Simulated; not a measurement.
# CoO3Y, LDA +U: a self-consistent calculation at fixed positions

Program: an electronic-structure code (development build), plane waves with its own PAW datasets. The cell is a known structure type with other elements put in, at an estimated volume. It was generated, and needn't be a real material.

## Input

Lengths are in Å, energies in eV and positions fractional. Keys for the starting density, mixing and convergence are left out.

```yaml
crystal:
  lattice:
    - [3.95716796, 0.0, 0.0]
    - [0.0, 3.95716796, 0.0]
    - [0.0, 0.0, 3.95716796]
  atoms:
    - { symbol: Co, position: [0.0, 0.0, 0.0], spin: 4.0 }
    - { symbol: O, position: [0.5, 0.0, 0.0] }
    - { symbol: O, position: [0.0, 0.5, 0.0] }
    - { symbol: O, position: [0.0, 0.0, 0.5] }
    - { symbol: "Y", position: [0.5, 0.5, 0.5] }
kpoints:
  mp_grid: { grid: [5, 5, 5], shift: [0.5, 0.5, 0.5] }
magnetization:
  spin_polarized: true
scf:
  occupations: { method: fermi_dirac, width: 0.0124 }
hamiltonian:
  pseudopotentials: { kind: paw }
  xc: lda
  hubbard:
    projectors: all-electron-ortho-atomic
    sites: [{ species: Co, l: d, u_eff: 3.18 }]
basis:
  ecutwfc: 420
```

## Result

- Free energy: -10474.1754 eV per cell, -2094.8351 eV per atom (its zero depends on the PAW datasets)
- Energy extrapolated to zero smearing: -10474.1748 eV per cell
- Valence electrons: 46
- k-points at the start of the run: 63 (the crystal's symmetry wasn't imposed)
- Spin: collinear
- Total spin moment of the cell: about 2.0 μB

Electrons near each atom are the smooth valence density's integral over a sphere (radii in Å: Co 1.39, O 0.95, Y 1.40). The spheres may overlap, only waves up to 11 Å⁻¹ are summed, and the values aren't ionic charges. The spin moments are the program's own, from other spheres that don't overlap.

| Atom | Electrons | Spin moment, μB |
|---|---|---|
| Co 1 | 17.18 | 1.91 |
| O 2 | 5.58 | -0.02 |
| O 3 | 5.58 | -0.02 |
| O 4 | 5.58 | -0.02 |
| Y 5 | 8.49 | 0.01 |

Eigenvalues of the Hubbard occupation matrices (spin up; spin down):

- Co 1 3d: 0.81 0.81 1.00 1.00 1.00; 0.13 0.25 0.25 0.99 0.99

Long-wave Fourier components of the smooth valence density, as its integral over the cell times exp(-iG·r), in electrons:

| h k l | d, Å | Re | Im |
|---|---|---|---|
| 0 0 1 | 3.957 | 12.3 | 0.00 |
| 0 1 0 | 3.957 | 12.3 | 0.00 |
| 1 0 0 | 3.957 | 12.3 | 0.00 |
| 0 1 1 | 2.798 | 12.5 | 0.00 |
| 0 1 -1 | 2.798 | 12.4 | 0.00 |
| 1 0 1 | 2.798 | 12.5 | 0.00 |
| 1 0 -1 | 2.798 | 12.4 | 0.00 |
| 1 1 0 | 2.798 | 12.5 | 0.00 |
| 1 -1 0 | 2.798 | 12.4 | 0.00 |
| 1 1 1 | 2.285 | -3.56 | 0.00 |
| 1 1 -1 | 2.285 | -3.62 | 0.00 |
| 1 -1 1 | 2.285 | -3.62 | 0.00 |
| 1 -1 -1 | 2.285 | -3.62 | 0.00 |
| 0 0 2 | 1.979 | 20.9 | 0.00 |

This state isn't known to be the ground state.
